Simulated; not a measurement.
# Pb2Ni4F8, PBEsol: a self-consistent calculation at fixed positions

Program: an electronic-structure code (development build), plane waves with its own PAW datasets. The cell is a known structure type with other elements put in, then strained and with its atoms displaced. It was generated, and needn't be a real material.

## Input

Lengths are in Å, energies in eV and positions fractional. Keys for the starting density, mixing and convergence are left out.

```yaml
crystal:
  lattice:
    - [6.340882, -0.021112, -0.038129]
    - [-2.960901, 6.118721, 0.011958]
    - [-1.880278, -1.633688, 5.159339]
  atoms:
    - { symbol: Pb, position: [0.744904, 0.857517, 0.146922] }
    - { symbol: Pb, position: [0.248746, 0.146138, 0.858487] }
    - { symbol: Ni, position: [0.001069, 0.497859, 0.504777] }
    - { symbol: Ni, position: [0.497778, 0.003163, 0.501598] }
    - { symbol: Ni, position: [0.997612, 0.513061, 0.003502] }
    - { symbol: Ni, position: [0.506837, 0.499385, 0.510029] }
    - { symbol: F, position: [0.606438, 0.284399, 0.346564] }
    - { symbol: F, position: [0.395966, 0.714595, 0.640251] }
    - { symbol: F, position: [0.331835, 0.492351, 0.127162] }
    - { symbol: F, position: [0.675497, 0.510635, 0.884615] }
    - { symbol: F, position: [0.156544, 0.851171, 0.183499] }
    - { symbol: F, position: [0.834357, 0.156089, 0.81833] }
    - { symbol: F, position: [0.124299, 0.264278, 0.479789] }
    - { symbol: F, position: [0.869848, 0.730174, 0.525134] }
kpoints:
  mp_grid: { grid: [4, 3, 4], shift: [0.0, 0.0, 0.0] }
magnetization:
  spin_polarized: false
scf:
  occupations: { method: fermi_dirac }
  lower_state_search: "off"
hamiltonian:
  pseudopotentials: { kind: paw }
  xc: pbesol
basis:
  ecutwfc: 420
```

## Result

- Free energy: -53127.9855 eV per cell, -3794.8561 eV per atom (its zero depends on the PAW datasets)
- Energy extrapolated to zero smearing: -53127.7137 eV per cell
- Valence electrons: 156
- k-points at the start of the run: 26
- Spin: not polarised

Electrons near each atom are the smooth valence density's integral over a sphere (radii in Å: Pb 1.40, Ni 1.38, F 0.96). The spheres may overlap, only waves up to 11 Å⁻¹ are summed, and the values aren't ionic charges.

| Atom | Electrons |
|---|---|
| Pb 1 | 11.75 |
| Pb 2 | 11.77 |
| Ni 3 | 17.37 |
| Ni 4 | 17.38 |
| Ni 5 | 17.50 |
| Ni 6 | 17.52 |
| F 7 | 6.67 |
| F 8 | 6.67 |
| F 9 | 6.67 |
| F 10 | 6.70 |
| F 11 | 6.66 |
| F 12 | 6.65 |
| F 13 | 6.66 |
| F 14 | 6.66 |

Long-wave Fourier components of the smooth valence density, as its integral over the cell times exp(-iG·r), in electrons:

| h k l | d, Å | Re | Im |
|---|---|---|---|
| 0 1 0 | 5.819 | -28.7 | 0.48 |
| 1 -1 0 | 5.477 | -10.9 | -2.30 |
| 1 0 0 | 5.151 | -0.60 | 1.17 |
| 0 0 1 | 5.146 | -24.8 | 0.58 |
| 1 0 -1 | 4.812 | 23.5 | 0.52 |
| 0 1 -1 | 4.615 | -5.40 | 2.31 |
| 1 -1 -1 | 4.111 | 8.46 | -1.58 |
| 1 -1 1 | 3.471 | 4.78 | -0.81 |
| 1 1 -1 | 3.405 | -15.6 | 1.55 |
| 0 1 1 | 3.378 | 11.2 | 0.12 |
| 1 -2 0 | 3.370 | -0.11 | 1.90 |
| 1 1 0 | 3.145 | -24.6 | -0.16 |
| 2 -1 -1 | 3.070 | -28.0 | -4.01 |
| 1 0 1 | 3.047 | 24.5 | -0.12 |

This state isn't known to be the ground state.
